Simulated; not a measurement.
# Cs3Cl6Sc, r2SCAN: a self-consistent calculation at fixed positions

Program: an electronic-structure code (development build), plane waves with its own PAW datasets. The cell matches entry 7700432 of the Crystallography Open Database, at 1.026 times its volume per atom.

## Input

Lengths are in Å, energies in eV and positions fractional. Keys for the starting density, mixing and convergence are left out.

```yaml
crystal:
  lattice:
    - [0.0, 5.612095, 5.612095]
    - [5.612095, 0.0, 5.612095]
    - [5.612095, 5.612095, 0.0]
  atoms:
    - { symbol: Cs, position: [0.25, 0.25, 0.25] }
    - { symbol: Cs, position: [0.75, 0.75, 0.75] }
    - { symbol: Cs, position: [0.5, 0.5, 0.5] }
    - { symbol: Cl, position: [0.238, 0.762, 0.762] }
    - { symbol: Cl, position: [0.762, 0.238, 0.762] }
    - { symbol: Cl, position: [0.762, 0.238, 0.238] }
    - { symbol: Cl, position: [0.238, 0.762, 0.238] }
    - { symbol: Cl, position: [0.762, 0.762, 0.238] }
    - { symbol: Cl, position: [0.238, 0.238, 0.762] }
    - { symbol: Sc, position: [0.0, 0.0, 0.0] }
kpoints:
  mp_grid: { grid: [3, 3, 3], shift: [0.0, 0.0, 0.0] }
magnetization:
  spin_polarized: false
scf:
  occupations: { method: fermi_dirac }
  lower_state_search: "off"
hamiltonian:
  pseudopotentials: { kind: paw }
  xc: r2scan
basis:
  ecutwfc: 500
```

## Result

- Free energy: -25721.7032 eV per cell, -2572.1703 eV per atom (its zero depends on the PAW datasets)
- Energy extrapolated to zero smearing: -25721.7032 eV per cell
- Valence electrons: 80
- k-points at the start of the run: 4
- Spin: not polarised

Electrons near each atom are the smooth valence density's integral over a sphere (radii in Å: Cs 1.40, Cl 1.28, Sc 1.40). The spheres may overlap, only waves up to 11 Å⁻¹ are summed, and the values aren't ionic charges.

| Atom | Electrons |
|---|---|
| Cs 1 | 6.66 |
| Cs 2 | 6.66 |
| Cs 3 | 6.82 |
| Cl 4 | 6.23 |
| Cl 5 | 6.23 |
| Cl 6 | 6.23 |
| Cl 7 | 6.23 |
| Cl 8 | 6.23 |
| Cl 9 | 6.23 |
| Sc 10 | 9.15 |

Long-wave Fourier components of the smooth valence density, as its integral over the cell times exp(-iG·r), in electrons:

| h k l | d, Å | Re | Im |
|---|---|---|---|
| 0 0 1 | 6.480 | 5.12 | 0.00 |
| 0 1 0 | 6.480 | 5.12 | 0.00 |
| 1 0 0 | 6.480 | 5.12 | 0.00 |
| 1 1 1 | 6.480 | 5.12 | 0.00 |
| 0 1 1 | 5.612 | 14.5 | 0.00 |
| 1 0 1 | 5.612 | 14.5 | 0.00 |
| 1 1 0 | 5.612 | 14.5 | 0.00 |
| 1 2 1 | 3.968 | 11.8 | 0.00 |
| 2 1 1 | 3.968 | 11.8 | 0.00 |
| 0 1 -1 | 3.968 | 11.8 | 0.00 |
| 1 0 -1 | 3.968 | 11.8 | 0.00 |
| 1 1 2 | 3.968 | 11.8 | 0.00 |
| 1 -1 0 | 3.968 | 11.8 | 0.00 |
| 0 1 2 | 3.384 | 2.32 | 0.00 |

This state isn't known to be the ground state.
